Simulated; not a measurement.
# Ag6Sb2, a composed functional: a self-consistent calculation at fixed positions

Program: an electronic-structure code (development build), plane waves with its own PAW datasets. The cell is a known structure type with other elements put in, at an estimated volume, with no exact symmetry. It was generated, and needn't be a real material.

## Input

Lengths are in Å, energies in eV and positions fractional. Keys for the starting density, mixing and convergence are left out.

```yaml
crystal:
  lattice:
    - [6.09546021, 0.03703504, -0.02148668]
    - [0.02998727, 4.91059406, -0.01031714]
    - [-0.0187964, -0.01114719, 5.30601543]
  atoms:
    - { symbol: Ag, position: [0.258633, 0.005662, 0.836962] }
    - { symbol: Ag, position: [0.757686, 0.000243, 0.841913] }
    - { symbol: Ag, position: [0.755008, 0.493203, 0.171249] }
    - { symbol: Ag, position: [0.249778, 0.50763, 0.155993] }
    - { symbol: Sb, position: [0.991891, 0.017279, 0.321605] }
    - { symbol: Sb, position: [0.49875, 0.492432, 0.663887] }
    - { symbol: Ag, position: [0.998913, 0.497807, 0.674537] }
    - { symbol: Ag, position: [0.500563, 0.003877, 0.322787] }
kpoints:
  mp_grid: { grid: [3, 4, 4], shift: [0.0, 0.5, 0.0] }
magnetization:
  spin_polarized: false
scf:
  occupations: { method: methfessel_paxton, width: 0.0383 }
  lower_state_search: "off"
hamiltonian:
  pseudopotentials: { kind: paw }
  xc:
    exchange: { pbe: { weight: 1.0, kappa: 1.227, mu: 0.2041 } }
    correlation: pbesol
basis:
  ecutwfc: 420
```

## Result

- Free energy: -58525.4860 eV per cell, -7315.6857 eV per atom (its zero depends on the PAW datasets)
- Energy extrapolated to zero smearing: -58525.4858 eV per cell
- Valence electrons: 144
- k-points at the start of the run: 24
- Spin: not polarised

Electrons near each atom are the smooth valence density's integral over a sphere (radii in Å: Ag 1.40, Sb 1.40). The spheres may overlap, only waves up to 11 Å⁻¹ are summed, and the values aren't ionic charges.

| Atom | Electrons |
|---|---|
| Ag 1 | 18.03 |
| Ag 2 | 18.03 |
| Ag 3 | 18.05 |
| Ag 4 | 18.02 |
| Sb 5 | 13.08 |
| Sb 6 | 13.06 |
| Ag 7 | 18.01 |
| Ag 8 | 18.02 |

Long-wave Fourier components of the smooth valence density, as its integral over the cell times exp(-iG·r), in electrons:

| h k l | d, Å | Re | Im |
|---|---|---|---|
| 1 0 0 | 6.095 | 0.44 | 0.72 |
| 0 0 1 | 5.306 | 8.06 | -0.96 |
| 0 1 0 | 4.910 | -0.03 | -2.99 |
| 1 0 -1 | 4.016 | -0.65 | -8.23 |
| 1 0 1 | 3.988 | 2.35 | 6.02 |
| 1 1 0 | 3.847 | -7.90 | 0.11 |
| 1 -1 0 | 3.801 | -9.65 | 1.06 |
| 0 1 -1 | 3.611 | 1.78 | -4.30 |
| 0 1 1 | 3.596 | 1.31 | 5.86 |
| 1 1 -1 | 3.126 | 3.94 | 2.74 |
| 1 1 1 | 3.103 | 2.31 | -0.03 |
| 1 -1 -1 | 3.092 | 1.51 | -0.43 |
| 1 -1 1 | 3.088 | 3.28 | 2.52 |
| 2 0 0 | 3.047 | -7.49 | 4.53 |

This state isn't known to be the ground state.
